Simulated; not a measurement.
# TmPt, PBE: a self-consistent calculation at fixed positions

Program: an electronic-structure code (development build), plane waves with its own PAW datasets. The cell is a known structure type with other elements put in, at an estimated volume. It was generated, and needn't be a real material.

## Input

Lengths are in Å, energies in eV and positions fractional. Keys for the starting density, mixing and convergence are left out.

```yaml
crystal:
  lattice:
    - [3.229788, 0.0, 0.0]
    - [0.0, 3.229788, 0.0]
    - [0.0, 0.0, 4.024606]
  atoms:
    - { symbol: Tm, position: [0.0, 0.0, 0.0] }
    - { symbol: Pt, position: [0.5, 0.5, 0.5] }
kpoints:
  mp_grid: { grid: [6, 6, 5], shift: [0.5, 0.5, 0.0] }
magnetization:
  spin_polarized: false
scf:
  occupations: { method: gaussian, width: 0.0432 }
  lower_state_search: "off"
hamiltonian:
  pseudopotentials: { kind: paw }
  xc: pbe
basis:
  ecutwfc: 420
```

## Result

- Free energy: -25436.0862 eV per cell, -12718.0431 eV per atom (its zero depends on the PAW datasets)
- Energy extrapolated to zero smearing: -25436.0729 eV per cell
- Valence electrons: 41
- k-points at the start of the run: 18
- Spin: not polarised

Electrons near each atom are the smooth valence density's integral over a sphere (radii in Å: Tm 1.40, Pt 1.40). The spheres may overlap, only waves up to 11 Å⁻¹ are summed, and the values aren't ionic charges.

| Atom | Electrons |
|---|---|
| Tm 1 | 20.96 |
| Pt 2 | 16.93 |

Long-wave Fourier components of the smooth valence density, as the integral over the cell of the density times exp(-iG·r), in electrons:

| h k l | d, Å | Re | Im |
|---|---|---|---|
| 0 0 1 | 4.025 | 4.62 | 0.00 |
| 0 1 0 | 3.230 | 4.82 | 0.00 |
| 1 0 0 | 3.230 | 4.82 | 0.00 |
| 0 1 1 | 2.519 | 23.1 | 0.00 |
| 0 1 -1 | 2.519 | 23.1 | 0.00 |
| 1 0 1 | 2.519 | 23.1 | 0.00 |
| 1 0 -1 | 2.519 | 23.1 | 0.00 |
| 1 1 0 | 2.284 | 21.0 | 0.00 |
| 1 -1 0 | 2.284 | 21.0 | 0.00 |
| 0 0 2 | 2.012 | 18.1 | 0.00 |
| 1 1 1 | 1.986 | 5.35 | 0.00 |
| 1 1 -1 | 1.986 | 5.35 | 0.00 |
| 1 -1 1 | 1.986 | 5.35 | 0.00 |
| 1 -1 -1 | 1.986 | 5.35 | 0.00 |

This state isn't known to be the ground state. Spin polarisation was switched off, and a magnetic state may lie much lower.
